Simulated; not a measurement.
# Pb2Sb2O4Cl2, PBE: a self-consistent calculation at fixed positions

Program: an electronic-structure code (development build), plane waves with its own PAW datasets. The cell is a known structure type with other elements put in, then strained and with its atoms displaced. It was generated, and needn't be a real material.

## Input

Lengths are in Å, energies in eV and positions fractional. Keys for the starting density, mixing and convergence are left out.

```yaml
crystal:
  lattice:
    - [5.54171, -0.000385, -0.002667]
    - [2.771276, -6.061327, -0.005502]
    - [0.002593, -0.00371, -5.386881]
  atoms:
    - { symbol: Pb, position: [0.386541, 0.241417, 0.738266] }
    - { symbol: Pb, position: [0.61157, 0.750188, 0.257382] }
    - { symbol: Sb, position: [0.073193, 0.856718, 0.757826] }
    - { symbol: Sb, position: [0.927566, 0.148174, 0.24866] }
    - { symbol: O, position: [0.199122, 0.002776, 0.006427] }
    - { symbol: O, position: [0.797092, 0.999813, 0.508978] }
    - { symbol: O, position: [0.79677, 0.988422, 0.026748] }
    - { symbol: O, position: [0.243876, 0.992128, 0.514224] }
    - { symbol: Cl, position: [0.76172, 0.496572, 0.757867] }
    - { symbol: Cl, position: [0.26018, 0.495507, 0.238586] }
kpoints:
  mp_grid: { grid: [4, 3, 4], shift: [0.5, 0.0, 0.5] }
magnetization:
  spin_polarized: false
scf:
  occupations: { method: fermi_dirac }
  lower_state_search: "off"
hamiltonian:
  pseudopotentials: { kind: paw }
  xc: pbe
basis:
  ecutwfc: 420
```

## Result

- Free energy: -41212.0486 eV per cell, -4121.2049 eV per atom (its zero depends on the PAW datasets)
- Energy extrapolated to zero smearing: -41212.0486 eV per cell
- Valence electrons: 96
- k-points at the start of the run: 24
- Spin: not polarised

Electrons near each atom are the smooth valence density's integral over a sphere (radii in Å: Pb 1.40, Sb 1.40, O 0.95, Cl 1.28). The spheres may overlap, only waves up to 11 Å⁻¹ are summed, and the values aren't ionic charges.

| Atom | Electrons |
|---|---|
| Pb 1 | 11.80 |
| Pb 2 | 11.80 |
| Sb 3 | 13.68 |
| Sb 4 | 13.67 |
| O 5 | 5.85 |
| O 6 | 5.79 |
| O 7 | 5.81 |
| O 8 | 5.73 |
| Cl 9 | 6.20 |
| Cl 10 | 6.20 |

Long-wave Fourier components of the smooth valence density, as its integral over the cell times exp(-iG·r), in electrons:

| h k l | d, Å | Re | Im |
|---|---|---|---|
| 0 1 0 | 6.061 | 26.5 | 0.09 |
| 0 0 1 | 5.387 | 0.02 | -0.36 |
| 1 1 0 | 5.040 | 11.8 | -0.92 |
| 1 0 0 | 5.040 | 10.2 | -0.35 |
| 0 1 1 | 4.029 | 1.51 | 1.02 |
| 0 1 -1 | 4.024 | -2.10 | 0.18 |
| 1 1 1 | 3.683 | -10.7 | -0.38 |
| 1 0 1 | 3.681 | 15.2 | 0.49 |
| 1 0 -1 | 3.680 | -9.87 | -0.40 |
| 1 1 -1 | 3.678 | 14.5 | 1.14 |
| 1 2 0 | 3.265 | 19.1 | 0.56 |
| 1 -1 0 | 3.265 | 18.1 | -0.44 |
| 0 2 0 | 3.031 | 5.44 | 0.67 |
| 1 2 1 | 2.794 | -31.9 | 0.38 |

This state isn't known to be the ground state.
